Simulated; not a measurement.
# Al2SbTe4, PBE: a self-consistent calculation at fixed positions

Program: an electronic-structure code (development build), plane waves with its own PAW datasets. The cell is a crystal's, with a point defect. It was generated, and needn't be a real material.

## Input

Lengths are in Å, energies in eV and positions fractional. Keys for the starting density, mixing and convergence are left out.

```yaml
crystal:
  lattice:
    - [-0.015612, 6.060497, 0.003622]
    - [6.011248, -0.015612, 0.018663]
    - [2.978812, 3.018754, -6.077512]
  atoms:
    - { symbol: Al, position: [0.546473, 0.511214, 0.974584] }
    - { symbol: Sb, position: [0.942563, 0.994936, 0.981897] }
    - { symbol: Al, position: [0.701632, 0.214803, 0.549951] }
    - { symbol: Te, position: [0.303703, 0.332036, 0.772883] }
    - { symbol: Te, position: [0.607788, 0.163483, 0.192231] }
    - { symbol: Te, position: [0.886791, 0.904707, 0.707207] }
    - { symbol: Te, position: [0.122139, 0.638017, 0.251384] }
kpoints:
  mp_grid: { grid: [4, 4, 3], shift: [0.0, 0.0, 0.5] }
magnetization:
  spin_polarized: false
scf:
  occupations: { method: fermi_dirac }
  lower_state_search: "off"
hamiltonian:
  pseudopotentials: { kind: paw }
  xc: pbe
basis:
  ecutwfc: 420
```

## Result

- Free energy: -35474.5905 eV per cell, -5067.7986 eV per atom (its zero depends on the PAW datasets)
- Energy extrapolated to zero smearing: -35474.5385 eV per cell
- Valence electrons: 85
- k-points at the start of the run: 26
- Spin: not polarised

Electrons near each atom are the smooth valence density's integral over a sphere (radii in Å: Al 1.40, Sb 1.40, Te 1.40). The spheres may overlap, only waves up to 11 Å⁻¹ are summed, and the values aren't ionic charges.

| Atom | Electrons |
|---|---|
| Al 1 | 2.32 |
| Sb 2 | 13.58 |
| Al 3 | 2.11 |
| Te 4 | 14.31 |
| Te 5 | 14.43 |
| Te 6 | 14.46 |
| Te 7 | 14.08 |

Long-wave Fourier components of the smooth valence density, as its integral over the cell times exp(-iG·r), in electrons:

| h k l | d, Å | Re | Im |
|---|---|---|---|
| 0 0 1 | 6.089 | 15.9 | 2.50 |
| 1 0 0 | 5.428 | 14.2 | 1.67 |
| 1 0 1 | 5.423 | 4.67 | 8.50 |
| 0 1 0 | 5.404 | 13.5 | -6.46 |
| 0 1 1 | 5.377 | 13.0 | 1.83 |
| 1 -1 0 | 4.279 | 11.0 | 1.37 |
| 1 1 1 | 4.257 | 11.3 | 0.15 |
| 1 -1 1 | 3.507 | -1.75 | 43.0 |
| 1 1 0 | 3.497 | 8.44 | 43.3 |
| 1 -1 -1 | 3.495 | 13.9 | -39.7 |
| 1 1 2 | 3.480 | 22.0 | -33.4 |
| 1 0 -1 | 3.374 | 1.63 | -2.87 |
| 0 1 -1 | 3.374 | 4.62 | -11.1 |
| 1 0 2 | 3.371 | 13.4 | 12.3 |

This state isn't known to be the ground state.
